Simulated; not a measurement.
# Pt4Sr4In2, a composed functional: a self-consistent calculation at fixed positions

Program: an electronic-structure code (development build), plane waves with its own PAW datasets. The cell is a crystal's, with a point defect. It was generated, and needn't be a real material.

## Input

Lengths are in Å, energies in eV and positions fractional. Keys for the starting density, mixing and convergence are left out.

```yaml
crystal:
  lattice:
    - [5.331823, 3.017528, -0.066327]
    - [5.322995, -3.002395, -0.078271]
    - [2.076878, -0.013333, -8.191547]
  atoms:
    - { symbol: Pt, position: [0.298552, 0.995079, 0.003705] }
    - { symbol: Pt, position: [0.998353, 0.719027, 0.54172] }
    - { symbol: Pt, position: [0.76726, 0.967766, 0.018633] }
    - { symbol: Pt, position: [0.989946, 0.303627, 0.511979] }
    - { symbol: Sr, position: [0.120946, 0.876272, 0.77265] }
    - { symbol: In, position: [0.876553, 0.137767, 0.260793] }
    - { symbol: Sr, position: [0.448293, 0.23579, 0.648212] }
    - { symbol: In, position: [0.757146, 0.539993, 0.842181] }
    - { symbol: Sr, position: [0.509184, 0.774275, 0.352209] }
    - { symbol: Sr, position: [0.209369, 0.502981, 0.134605] }
kpoints:
  mp_grid: { grid: [4, 4, 3], shift: [0.0, 0.0, 0.5] }
magnetization:
  spin_polarized: false
scf:
  occupations: { method: cold, width: 0.0175 }
  lower_state_search: "off"
hamiltonian:
  pseudopotentials: { kind: paw }
  xc: { exchange: rpbe, correlation: pbe }
basis:
  ecutwfc: 420
```

## Result

- Free energy: -75568.8297 eV per cell, -7556.8830 eV per atom (its zero depends on the PAW datasets)
- Energy extrapolated to zero smearing: -75568.8297 eV per cell
- Valence electrons: 138
- k-points at the start of the run: 26
- Spin: not polarised

Electrons near each atom are the smooth valence density's integral over a sphere (radii in Å: Pt 1.40, Sr 1.40, In 1.40). The spheres may overlap, only waves up to 11 Å⁻¹ are summed, and the values aren't ionic charges.

| Atom | Electrons |
|---|---|
| Pt 1 | 16.91 |
| Pt 2 | 16.99 |
| Pt 3 | 16.98 |
| Pt 4 | 16.95 |
| Sr 5 | 8.41 |
| In 6 | 11.46 |
| Sr 7 | 8.09 |
| In 8 | 11.33 |
| Sr 9 | 8.05 |
| Sr 10 | 8.08 |

Long-wave Fourier components of the smooth valence density, as its integral over the cell times exp(-iG·r), in electrons:

| h k l | d, Å | Re | Im |
|---|---|---|---|
| 0 0 1 | 8.163 | 2.84 | 3.49 |
| 1 0 0 | 5.205 | 28.5 | 5.60 |
| 0 1 0 | 5.188 | 18.4 | 3.88 |
| 1 1 0 | 5.146 | -4.02 | -3.52 |
| 1 1 1 | 4.973 | 1.97 | -6.35 |
| 0 1 1 | 4.671 | 19.7 | -2.09 |
| 1 0 1 | 4.667 | -20.1 | 2.47 |
| 1 0 -1 | 4.155 | -22.4 | -1.18 |
| 0 1 -1 | 4.135 | 30.0 | 13.5 |
| 0 0 2 | 4.081 | 28.8 | -7.19 |
| 1 1 -1 | 3.920 | 0.83 | 5.87 |
| 1 1 2 | 3.698 | 8.30 | 7.35 |
| 0 1 2 | 3.439 | 4.98 | 2.14 |
| 1 0 2 | 3.431 | 1.18 | -11.1 |

This state isn't known to be the ground state.
